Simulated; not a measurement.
# Si2Al2Sr3, PBE: a self-consistent calculation at fixed positions

Program: an electronic-structure code (development build), plane waves with its own PAW datasets. The cell is strained, with displaced atoms. It was generated, and needn't be a real material.

## Input

Lengths are in Å, energies in eV and positions fractional. Keys for the starting density, mixing and convergence are left out.

```yaml
crystal:
  lattice:
    - [0.033263, -0.011366, 4.749313]
    - [4.057762, 0.02749, 0.028058]
    - [2.076384, 9.351534, -2.382994]
  atoms:
    - { symbol: Si, position: [0.379868, 0.656242, 0.722461] }
    - { symbol: Si, position: [0.633988, 0.372813, 0.272637] }
    - { symbol: Al, position: [0.453209, 0.076885, 0.874914] }
    - { symbol: Al, position: [0.58133, 0.923722, 0.134369] }
    - { symbol: Sr, position: [0.984603, 0.516901, 0.000902] }
    - { symbol: Sr, position: [0.196722, 0.799385, 0.36973] }
    - { symbol: Sr, position: [0.853412, 0.218321, 0.629365] }
kpoints:
  mp_grid: { grid: [4, 5, 2], shift: [0.5, 0.5, 0.0] }
magnetization:
  spin_polarized: false
scf:
  occupations: { method: fermi_dirac }
  lower_state_search: "off"
hamiltonian:
  pseudopotentials: { kind: paw }
  xc: pbe
basis:
  ecutwfc: 420
```

## Result

- Free energy: -12981.7742 eV per cell, -1854.5392 eV per atom (its zero depends on the PAW datasets)
- Energy extrapolated to zero smearing: -12981.7417 eV per cell
- Valence electrons: 44
- k-points at the start of the run: 20
- Spin: not polarised

Electrons near each atom are the smooth valence density's integral over a sphere (radii in Å: Si 1.40, Al 1.40, Sr 1.40). The spheres may overlap, only waves up to 11 Å⁻¹ are summed, and the values aren't ionic charges.

| Atom | Electrons |
|---|---|
| Si 1 | 3.31 |
| Si 2 | 3.37 |
| Al 3 | 2.27 |
| Al 4 | 2.35 |
| Sr 5 | 8.09 |
| Sr 6 | 8.08 |
| Sr 7 | 8.08 |

Long-wave Fourier components of the smooth valence density, as its integral over the cell times exp(-iG·r), in electrons:

| h k l | d, Å | Re | Im |
|---|---|---|---|
| 0 0 1 | 9.331 | -0.87 | -0.20 |
| 0 0 2 | 4.666 | 1.06 | -0.23 |
| 1 0 -1 | 4.608 | 5.30 | 0.41 |
| 1 0 0 | 4.597 | 6.88 | 0.12 |
| 0 1 1 | 3.976 | 0.00 | 0.49 |
| 0 1 0 | 3.953 | -3.37 | 0.71 |
| 1 0 -2 | 3.784 | -2.04 | 2.17 |
| 1 0 1 | 3.766 | -2.94 | 2.31 |
| 0 1 2 | 3.420 | -12.3 | 0.93 |
| 0 1 -1 | 3.377 | -11.3 | 0.79 |
| 0 0 3 | 3.111 | 12.7 | 0.11 |
| 1 1 0 | 3.106 | 5.60 | -2.14 |
| 1 -1 -1 | 3.064 | 6.02 | -1.76 |
| 1 1 1 | 2.954 | -9.91 | 1.13 |

This state isn't known to be the ground state.
